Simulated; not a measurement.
# Nd2Ge6Cr2, r2SCAN: a self-consistent calculation at fixed positions

Program: an electronic-structure code (development build), plane waves with its own PAW datasets. The cell is a slab in vacuum. It was generated, and needn't be a real material.

## Input

Lengths are in Å, energies in eV and positions fractional. Keys for the starting density, mixing and convergence are left out.

```yaml
crystal:
  lattice:
    - [5.667949, 0.0, 0.0]
    - [-0.12786, -6.203714, 0.0]
    - [0.0, 0.0, 21.59923385]
  atoms:
    - { symbol: Nd, position: [0.737931, 0.368382, 0.52923966] }
    - { symbol: Nd, position: [0.24363, 0.865739, 0.60646752] }
    - { symbol: Ge, position: [0.243443, 0.153572, 0.4895643] }
    - { symbol: Ge, position: [0.761184, 0.161116, 0.39451931] }
    - { symbol: Ge, position: [0.248444, 0.350741, 0.59424909] }
    - { symbol: Ge, position: [0.746135, 0.573848, 0.39353248] }
    - { symbol: Ge, position: [0.247113, 0.573068, 0.49019391] }
    - { symbol: Ge, position: [0.738639, 0.870499, 0.53849212] }
    - { symbol: Cr, position: [0.990298, 0.866921, 0.43912612] }
    - { symbol: Cr, position: [0.510546, 0.864178, 0.44552824] }
kpoints:
  mp_grid: { grid: [3, 3, 1], shift: [0.0, 0.5, 0.0] }
magnetization:
  spin_polarized: false
scf:
  occupations: { method: fermi_dirac }
hamiltonian:
  pseudopotentials: { kind: paw }
  xc: r2scan
efield:
  axis: 3
  dipole_correction: true
  amplitude: -0.269
basis:
  ecutwfc: 500
```

## Result

- Free energy: -47264.7112 eV per cell, -4726.4711 eV per atom (its zero depends on the PAW datasets)
- Energy extrapolated to zero smearing: -47264.2695 eV per cell
- Valence electrons: 140
- k-points at the start of the run: 5
- Spin: not polarised

Electrons near each atom are the smooth valence density's integral over a sphere (radii in Å: Nd 1.40, Ge 1.40, Cr 1.40). The spheres may overlap, only waves up to 11 Å⁻¹ are summed, and the values aren't ionic charges.

| Atom | Electrons |
|---|---|
| Nd 1 | 11.52 |
| Nd 2 | 11.52 |
| Ge 3 | 13.03 |
| Ge 4 | 12.85 |
| Ge 5 | 12.96 |
| Ge 6 | 12.86 |
| Ge 7 | 12.99 |
| Ge 8 | 13.01 |
| Cr 9 | 13.34 |
| Cr 10 | 13.40 |

Long-wave Fourier components of the smooth valence density, as its integral over the cell times exp(-iG·r), in electrons:

| h k l | d, Å | Re | Im |
|---|---|---|---|
| 0 0 1 | 21.599 | -125 | -6.63 |
| 0 0 2 | 10.800 | 85.7 | 11.3 |
| 0 0 3 | 7.200 | -39.0 | -12.7 |
| 0 1 0 | 6.204 | 8.87 | 7.87 |
| 0 1 1 | 5.963 | -5.15 | -9.38 |
| 0 1 -1 | 5.963 | -11.6 | -5.77 |
| 1 0 0 | 5.667 | 0.14 | 1.52 |
| 1 0 1 | 5.481 | 22.8 | -0.94 |
| 1 0 -1 | 5.481 | -22.3 | 0.84 |
| 0 0 4 | 5.400 | 1.50 | 10.7 |
| 0 1 2 | 5.379 | 0.03 | 11.2 |
| 0 1 -2 | 5.379 | 13.8 | 2.14 |
| 1 0 2 | 5.018 | -34.1 | -2.24 |
| 1 0 -2 | 5.018 | 31.8 | -5.29 |

This state isn't known to be the ground state.
